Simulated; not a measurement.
# Bi2Cd2Cl2S4, B3LYP: a self-consistent calculation at fixed positions

Program: an electronic-structure code (development build), plane waves with its own PAW datasets. The cell is a known structure type with other elements put in, at an estimated volume. It was generated, and needn't be a real material.

## Input

Lengths are in Å, energies in eV and positions fractional. Keys for the starting density, mixing and convergence are left out.

```yaml
crystal:
  lattice:
    - [0.0, 3.988498, 0.0]
    - [6.450492, -1.994249, 0.0]
    - [0.177922, 0.0, -9.526198]
  atoms:
    - { symbol: Bi, position: [0.28313, 0.56626, 0.30409] }
    - { symbol: Bi, position: [0.71687, 0.43374, 0.69591] }
    - { symbol: Cd, position: [0.0, 0.0, 0.5] }
    - { symbol: Cd, position: [0.0, 0.0, 0.0] }
    - { symbol: Cl, position: [0.63792, 0.27584, 0.0724] }
    - { symbol: Cl, position: [0.36208, 0.72416, 0.9276] }
    - { symbol: S, position: [0.9196, 0.8392, 0.2559] }
    - { symbol: S, position: [0.0804, 0.1608, 0.7441] }
    - { symbol: S, position: [0.3567, 0.7134, 0.5534] }
    - { symbol: S, position: [0.6433, 0.2866, 0.4466] }
kpoints:
  mp_grid: { grid: [3, 2, 1], shift: [0, 0, 0] }
magnetization:
  spin_polarized: false
scf:
  occupations: { method: fermi_dirac, width: 0.0776 }
hamiltonian:
  pseudopotentials: { kind: paw }
  xc: b3lyp
basis:
  ecutwfc: 420
```

## Result

The hybrid ran on the mesh above. Its free energy and density were then corrected to a 5×3×2 mesh, by adding the change that a BLYP run showed between the two meshes.

- Free energy: -47164.0718 eV per cell, -4716.4072 eV per atom (its zero depends on the PAW datasets)
- Valence electrons: 108
- k-points at the start of the run: 4
- Spin: not polarised

Electrons near each atom are the smooth valence density's integral over a sphere (radii in Å: Bi 1.40, Cd 1.40, Cl 1.28, S 1.32). The spheres may overlap, only waves up to 11 Å⁻¹ are summed, and the values aren't ionic charges.

| Atom | Electrons |
|---|---|
| Bi 1 | 12.64 |
| Bi 2 | 12.64 |
| Cd 3 | 18.67 |
| Cd 4 | 18.52 |
| Cl 5 | 6.20 |
| Cl 6 | 6.20 |
| S 7 | 5.37 |
| S 8 | 5.37 |
| S 9 | 5.36 |
| S 10 | 5.36 |

Long-wave Fourier components of the smooth valence density, as its integral over the cell times exp(-iG·r), in electrons:

| h k l | d, Å | Re | Im |
|---|---|---|---|
| 0 0 1 | 9.526 | -8.24 | 0.00 |
| 0 1 0 | 6.449 | 14.1 | 0.00 |
| 0 1 1 | 5.388 | 16.2 | 0.00 |
| 0 1 -1 | 5.295 | -1.60 | 0.00 |
| 0 0 2 | 4.763 | 21.0 | 0.00 |
| 0 1 2 | 3.866 | 30.2 | 0.00 |
| 1 0 0 | 3.811 | 22.4 | 0.00 |
| 1 -1 0 | 3.811 | 22.5 | 0.00 |
| 0 1 -2 | 3.798 | 46.3 | 0.00 |
| 1 0 1 | 3.545 | -8.98 | 0.00 |
| 1 -1 -1 | 3.545 | -8.98 | 0.00 |
| 1 0 -1 | 3.531 | 8.79 | 0.00 |
| 1 -1 1 | 3.531 | 8.79 | 0.00 |
| 0 2 0 | 3.225 | 24.1 | 0.00 |

This state isn't known to be the ground state.
